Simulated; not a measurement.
# N8Be4Si4, a composed functional: a self-consistent calculation at fixed positions

Program: an electronic-structure code (development build), plane waves with its own PAW datasets. The cell is a slab in vacuum. It was generated, and needn't be a real material.

## Input

Lengths are in Å, energies in eV and positions fractional. Keys for the starting density, mixing and convergence are left out.

```yaml
crystal:
  lattice:
    - [5.763576, 0.0, 0.0]
    - [-0.083879, 4.826051, 0.0]
    - [0.0, 0.0, 16.996881]
  atoms:
    - { symbol: "N", position: [0.117553, 0.386436, 0.095665] }
    - { symbol: "N", position: [0.895152, 0.848008, 0.051018] }
    - { symbol: "N", position: [0.61379, 0.853609, 0.19152] }
    - { symbol: "N", position: [0.367672, 0.393783, 0.255156] }
    - { symbol: Be, position: [0.597577, 0.011456, 0.10293] }
    - { symbol: Be, position: [0.370376, 0.524519, 0.05738] }
    - { symbol: Be, position: [0.097351, 0.458113, 0.203847] }
    - { symbol: Be, position: [0.86538, 0.942811, 0.251209] }
    - { symbol: "N", position: [0.674842, 0.391443, 0.092057] }
    - { symbol: "N", position: [0.342559, 0.855017, 0.04719] }
    - { symbol: "N", position: [0.115787, 0.922617, 0.203972] }
    - { symbol: "N", position: [0.868151, 0.372759, 0.229933] }
    - { symbol: Si, position: [0.087633, 0.942748, 0.106419] }
    - { symbol: Si, position: [0.893814, 0.470639, 0.041104] }
    - { symbol: Si, position: [0.615323, 0.545568, 0.190796] }
    - { symbol: Si, position: [0.369749, 0.033244, 0.262547] }
kpoints:
  mp_grid: { grid: [3, 4, 1], shift: [0.5, 0.5, 0.0] }
magnetization:
  spin_polarized: false
scf:
  occupations: { method: cold, width: 0.0559 }
  lower_state_search: "off"
hamiltonian:
  pseudopotentials: { kind: paw }
  xc: { exchange: slater, correlation: pbe }
basis:
  ecutwfc: 420
```

## Result

- Free energy: -5657.7664 eV per cell, -353.6104 eV per atom (its zero depends on the PAW datasets)
- Energy extrapolated to zero smearing: -5657.7680 eV per cell
- Valence electrons: 64
- k-points at the start of the run: 6
- Spin: not polarised

Electrons near each atom are the smooth valence density's integral over a sphere (radii in Å: N 1.02, Be 1.31, Si 1.40). The spheres may overlap, only waves up to 11 Å⁻¹ are summed, and the values aren't ionic charges.

| Atom | Electrons |
|---|---|
| N 1 | 5.04 |
| N 2 | 5.12 |
| N 3 | 5.26 |
| N 4 | 4.88 |
| Be 5 | 2.61 |
| Be 6 | 2.92 |
| Be 7 | 3.51 |
| Be 8 | 2.42 |
| N 9 | 5.15 |
| N 10 | 4.84 |
| N 11 | 5.13 |
| N 12 | 4.92 |
| Si 13 | 5.80 |
| Si 14 | 5.45 |
| Si 15 | 5.69 |
| Si 16 | 4.02 |

Long-wave Fourier components of the smooth valence density, as its integral over the cell times exp(-iG·r), in electrons:

| h k l | d, Å | Re | Im |
|---|---|---|---|
| 0 0 1 | 16.997 | 33.0 | -44.0 |
| 0 0 2 | 8.498 | -8.93 | -31.5 |
| 1 0 0 | 5.763 | 2.87 | -0.07 |
| 0 0 3 | 5.666 | -7.02 | -3.26 |
| 1 0 1 | 5.458 | 3.78 | 0.80 |
| 1 0 -1 | 5.458 | 4.27 | 1.81 |
| 0 1 0 | 4.826 | -1.63 | 1.89 |
| 1 0 2 | 4.770 | 5.54 | -2.82 |
| 1 0 -2 | 4.770 | 0.90 | 4.18 |
| 0 1 1 | 4.643 | -1.39 | 5.84 |
| 0 1 -1 | 4.643 | 0.82 | 2.65 |
| 0 0 4 | 4.249 | 8.74 | -6.19 |
| 0 1 2 | 4.197 | 3.49 | 5.58 |
| 0 1 -2 | 4.197 | -1.60 | 4.24 |

This state isn't known to be the ground state.
